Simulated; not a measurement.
# P9B9, PBE: a self-consistent calculation at fixed positions

Program: an electronic-structure code (development build), plane waves with its own PAW datasets. The cell is a slab in vacuum. It was generated, and needn't be a real material.

## Input

Lengths are in Å, energies in eV and positions fractional. Keys for the starting density, mixing and convergence are left out.

```yaml
crystal:
  lattice:
    - [3.330454, 0.0, 0.0]
    - [1.687905, -2.849624, 0.0]
    - [0.0, 0.0, 33.775127]
  atoms:
    - { symbol: P, position: [0.371606, 0.513686, 0.051569] }
    - { symbol: P, position: [0.803872, 0.831238, 0.125325] }
    - { symbol: P, position: [0.145956, 0.085169, 0.202463] }
    - { symbol: P, position: [0.516337, 0.48401, 0.296102] }
    - { symbol: P, position: [0.835829, 0.781407, 0.368679] }
    - { symbol: P, position: [0.136566, 0.082735, 0.451422] }
    - { symbol: P, position: [0.387799, 0.478791, 0.526656] }
    - { symbol: P, position: [0.753642, 0.838497, 0.599637] }
    - { symbol: P, position: [0.104237, 0.094834, 0.685711] }
    - { symbol: B, position: [0.183536, 0.050678, 0.035856] }
    - { symbol: B, position: [0.526299, 0.538021, 0.10534] }
    - { symbol: B, position: [0.81106, 0.7662, 0.191308] }
    - { symbol: B, position: [0.164316, 0.103611, 0.26611] }
    - { symbol: B, position: [0.426637, 0.455331, 0.343797] }
    - { symbol: B, position: [0.81563, 0.804263, 0.424693] }
    - { symbol: B, position: [0.16314, 0.137473, 0.507188] }
    - { symbol: B, position: [0.462799, 0.463198, 0.588256] }
    - { symbol: B, position: [0.855575, 0.843149, 0.665647] }
kpoints:
  mp_grid: { grid: [6, 6, 1], shift: [0.5, 0.5, 0.0] }
magnetization:
  spin_polarized: false
scf:
  occupations: { method: fermi_dirac }
  lower_state_search: "off"
hamiltonian:
  pseudopotentials: { kind: paw }
  xc: pbe
basis:
  ecutwfc: 420
```

## Result

- Free energy: -8199.3331 eV per cell, -455.5185 eV per atom (its zero depends on the PAW datasets)
- Energy extrapolated to zero smearing: -8199.2652 eV per cell
- Valence electrons: 72
- k-points at the start of the run: 18
- Spin: not polarised

Electrons near each atom are the smooth valence density's integral over a sphere (radii in Å: P 1.39, B 1.15). The spheres may overlap, only waves up to 11 Å⁻¹ are summed, and the values aren't ionic charges.

| Atom | Electrons |
|---|---|
| P 1 | 5.34 |
| P 2 | 4.94 |
| P 3 | 5.05 |
| P 4 | 5.19 |
| P 5 | 5.00 |
| P 6 | 4.93 |
| P 7 | 5.04 |
| P 8 | 5.03 |
| P 9 | 4.90 |
| B 10 | 3.07 |
| B 11 | 3.22 |
| B 12 | 3.11 |
| B 13 | 2.70 |
| B 14 | 3.42 |
| B 15 | 3.01 |
| B 16 | 3.28 |
| B 17 | 3.20 |
| B 18 | 3.11 |

Long-wave Fourier components of the smooth valence density, as its integral over the cell times exp(-iG·r), in electrons:

| h k l | d, Å | Re | Im |
|---|---|---|---|
| 0 0 1 | 33.775 | -16.0 | -19.2 |
| 0 0 2 | 16.888 | 3.77 | -15.7 |
| 0 0 3 | 11.258 | 3.80 | -3.24 |
| 0 0 4 | 8.444 | -4.01 | -3.09 |
| 0 0 5 | 6.755 | -3.56 | -4.82 |
| 0 0 6 | 5.629 | 2.43 | -4.49 |
| 0 0 7 | 4.825 | -1.15 | -1.37 |
| 0 0 8 | 4.222 | -5.67 | -0.42 |
| 0 0 9 | 3.753 | 0.57 | -3.06 |
| 0 0 10 | 3.377 | 3.57 | -0.10 |
| 0 0 11 | 3.071 | -3.70 | -1.59 |
| 1 1 0 | 2.885 | 1.92 | 0.62 |
| 1 1 1 | 2.875 | 0.18 | -1.97 |
| 1 1 -1 | 2.875 | 1.71 | -1.27 |

This state isn't known to be the ground state.
